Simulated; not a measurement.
# Sb2Bi2Ba2, r2SCAN: a self-consistent calculation at fixed positions

Program: an electronic-structure code (development build), plane waves with its own PAW datasets. The cell is a known structure type with other elements put in, at an estimated volume. It was generated, and needn't be a real material.

## Input

Lengths are in Å, energies in eV and positions fractional. Keys for the starting density, mixing and convergence are left out.

```yaml
crystal:
  lattice:
    - [4.951467, 0.0, 0.0]
    - [-2.475734, 4.2881, 0.0]
    - [0.0, 0.0, 9.888266]
  atoms:
    - { symbol: Sb, position: [0.3333, 0.6667, 0.75] }
    - { symbol: Sb, position: [0.6666, 0.3333, 0.25] }
    - { symbol: Bi, position: [0.3333, 0.6667, 0.25] }
    - { symbol: Bi, position: [0.6666, 0.3333, 0.75] }
    - { symbol: Ba, position: [0.0, 0.0, 0.0] }
    - { symbol: Ba, position: [0.0, 0.0, 0.5] }
kpoints:
  mp_grid: { grid: [4, 4, 2], shift: [0.0, 0.0, 0.0] }
magnetization:
  spin_polarized: false
scf:
  occupations: { method: methfessel_paxton, width: 0.0858 }
  lower_state_search: "off"
hamiltonian:
  pseudopotentials: { kind: paw }
  xc: r2scan
basis:
  ecutwfc: 500
```

## Result

- Free energy: -49752.9679 eV per cell, -8292.1613 eV per atom (its zero depends on the PAW datasets)
- Energy extrapolated to zero smearing: -49752.9671 eV per cell
- Valence electrons: 80
- k-points at the start of the run: 14
- Spin: not polarised

Electrons near each atom are the smooth valence density's integral over a sphere (radii in Å: Sb 1.40, Bi 1.40, Ba 1.40). The spheres may overlap, only waves up to 11 Å⁻¹ are summed, and the values aren't ionic charges.

| Atom | Electrons |
|---|---|
| Sb 1 | 13.23 |
| Sb 2 | 13.23 |
| Bi 3 | 13.00 |
| Bi 4 | 13.00 |
| Ba 5 | 7.35 |
| Ba 6 | 7.35 |

Long-wave Fourier components of the smooth valence density, as its integral over the cell times exp(-iG·r), in electrons:

| h k l | d, Å | Re | Im |
|---|---|---|---|
| 0 0 2 | 4.944 | -34.4 | 0.00 |
| 0 1 0 | 4.288 | -11.0 | 0.00 |
| 1 0 0 | 4.288 | -11.1 | -0.01 |
| 1 -1 0 | 4.288 | -11.1 | -0.01 |
| 0 1 1 | 3.934 | -1.23 | 0.00 |
| 0 1 -1 | 3.934 | 1.23 | 0.00 |
| 1 0 1 | 3.934 | 1.23 | 0.00 |
| 1 0 -1 | 3.934 | -1.23 | 0.00 |
| 1 -1 1 | 3.934 | -1.23 | 0.00 |
| 1 -1 -1 | 3.934 | 1.23 | 0.00 |
| 0 1 2 | 3.239 | 25.7 | 0.00 |
| 0 1 -2 | 3.239 | 25.7 | 0.00 |
| 1 0 2 | 3.239 | 25.7 | 0.01 |
| 1 0 -2 | 3.239 | 25.7 | 0.01 |

This state isn't known to be the ground state.
